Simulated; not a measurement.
# Rb2Au2Te2, r2SCAN: a self-consistent calculation at fixed positions

Program: an electronic-structure code (development build), plane waves with its own PAW datasets. The cell is a known structure type with other elements put in, then strained and with its atoms displaced. It was generated, and needn't be a real material.

## Input

Lengths are in Å, energies in eV and positions fractional. Keys for the starting density, mixing and convergence are left out.

```yaml
crystal:
  lattice:
    - [6.16025, 0.005967, 0.008503]
    - [0.005118, 5.263012, -0.013067]
    - [0.009819, -0.017593, 7.112549]
  atoms:
    - { symbol: Rb, position: [0.245973, 0.482717, 0.706332] }
    - { symbol: Rb, position: [0.748653, 0.506679, 0.275741] }
    - { symbol: Au, position: [0.010628, 0.998825, 0.99534] }
    - { symbol: Au, position: [0.495164, 0.00213, 0.993729] }
    - { symbol: Te, position: [0.257915, 0.001979, 0.281567] }
    - { symbol: Te, position: [0.736151, 0.981667, 0.705933] }
kpoints:
  mp_grid: { grid: [3, 4, 3], shift: [0.5, 0.5, 0.0] }
magnetization:
  spin_polarized: false
scf:
  occupations: { method: methfessel_paxton, width: 0.0165 }
  lower_state_search: "off"
hamiltonian:
  pseudopotentials: { kind: paw }
  xc: r2scan
basis:
  ecutwfc: 500
```

## Result

- Free energy: -46877.2475 eV per cell, -7812.8746 eV per atom (its zero depends on the PAW datasets)
- Energy extrapolated to zero smearing: -46877.2475 eV per cell
- Valence electrons: 88
- k-points at the start of the run: 18
- Spin: not polarised

Electrons near each atom are the smooth valence density's integral over a sphere (radii in Å: Rb 1.40, Au 1.40, Te 1.40). The spheres may overlap, only waves up to 11 Å⁻¹ are summed, and the values aren't ionic charges.

| Atom | Electrons |
|---|---|
| Rb 1 | 7.44 |
| Rb 2 | 7.44 |
| Au 3 | 17.91 |
| Au 4 | 17.99 |
| Te 5 | 14.26 |
| Te 6 | 14.20 |

Long-wave Fourier components of the smooth valence density, as the integral over the cell of the density times exp(-iG·r), in electrons:

| h k l | d, Å | Re | Im |
|---|---|---|---|
| 0 0 1 | 7.112 | 24.6 | 0.75 |
| 1 0 0 | 6.160 | -1.81 | -1.66 |
| 0 1 0 | 5.263 | 45.3 | 0.81 |
| 1 0 1 | 4.663 | -12.0 | -2.16 |
| 1 0 -1 | 4.650 | 12.7 | -1.38 |
| 0 1 -1 | 4.241 | 27.0 | -1.18 |
| 0 1 1 | 4.221 | 25.7 | 0.58 |
| 1 1 0 | 4.005 | -3.98 | -1.35 |
| 1 -1 0 | 3.998 | 0.63 | -1.69 |
| 0 0 2 | 3.556 | -1.60 | -0.70 |
| 1 -1 1 | 3.493 | -30.2 | -2.21 |
| 1 1 -1 | 3.493 | 30.7 | -0.29 |
| 1 1 1 | 3.487 | -28.8 | -4.29 |
| 1 -1 -1 | 3.477 | 29.7 | -3.58 |

This state isn't known to be the ground state.
